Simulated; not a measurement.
# Mn2BrO3, PBE0: a self-consistent calculation at fixed positions

Program: an electronic-structure code (development build), plane waves with its own PAW datasets. The cell is a known structure type with other elements put in, at an estimated volume. It was generated, and needn't be a real material.

## Input

Lengths are in Å, energies in eV and positions fractional. Keys for the starting density, mixing and convergence are left out.

```yaml
crystal:
  lattice:
    - [2.86870202, 4.96873633, 0.0]
    - [-2.86870202, 4.96873633, 0.0]
    - [0.0, 0.0, 3.85800245]
  atoms:
    - { symbol: Mn, position: [0.3333, 0.3334, 0.5], spin: 4.5 }
    - { symbol: Mn, position: [0.6666, 0.6667, 0.5], spin: -4.5 }
    - { symbol: Br, position: [0.0, 0.0, 0.0] }
    - { symbol: O, position: [0.5, 0.5, 0.0] }
    - { symbol: O, position: [0.5, 0.0, 0.0] }
    - { symbol: O, position: [0.0, 0.5, 0.0] }
kpoints:
  mp_grid: { grid: [1, 1, 2], shift: [0, 0, 0] }
magnetization:
  spin_polarized: true
scf:
  occupations: { method: fermi_dirac, width: 0.0101 }
hamiltonian:
  pseudopotentials: { kind: paw }
  xc: pbe0
basis:
  ecutwfc: 420
```

## Result

The hybrid ran on the mesh above. Its free energy and density were then corrected to a 4×4×5 mesh, by adding the change that a PBE run showed between the two meshes.

- Free energy: -12276.6450 eV per cell, -2046.1075 eV per atom (its zero depends on the PAW datasets)
- Valence electrons: 55
- k-points at the start of the run: 2
- Spin: collinear
- Total spin moment of the cell: about -0.7 μB

Electrons near each atom are the smooth valence density's integral over a sphere (radii in Å: Mn 1.40, Br 1.40, O 0.95). The spheres may overlap, only waves up to 11 Å⁻¹ are summed, and the values aren't ionic charges. The spin moments are the program's own, from other spheres that don't overlap.

| Atom | Electrons | Spin moment, μB |
|---|---|---|
| Mn 1 | 13.36 | 4.55 |
| Mn 2 | 13.36 | -4.53 |
| Br 3 | 5.83 | -0.22 |
| O 4 | 5.38 | 0.81 |
| O 5 | 5.37 | -0.82 |
| O 6 | 5.37 | -0.82 |

Long-wave Fourier components of the smooth valence density, as its integral over the cell times exp(-iG·r), in electrons:

| h k l | d, Å | Re | Im |
|---|---|---|---|
| 1 0 0 | 4.969 | -13.0 | 0.00 |
| 0 1 0 | 4.969 | -13.0 | 0.01 |
| 1 1 0 | 4.969 | -12.9 | 0.00 |
| 0 0 1 | 3.858 | -3.52 | 0.00 |
| 0 1 1 | 3.047 | 8.60 | 0.00 |
| 0 1 -1 | 3.047 | 8.60 | 0.00 |
| 1 0 1 | 3.047 | 8.59 | 0.00 |
| 1 0 -1 | 3.047 | 8.59 | 0.00 |
| 1 1 1 | 3.047 | 8.62 | 0.01 |
| 1 1 -1 | 3.047 | 8.62 | 0.01 |
| 1 -1 0 | 2.869 | 18.4 | 0.01 |
| 2 1 0 | 2.869 | 18.4 | 0.00 |
| 1 2 0 | 2.869 | 18.4 | -0.01 |
| 2 0 0 | 2.484 | 4.16 | -0.01 |

This state isn't known to be the ground state.
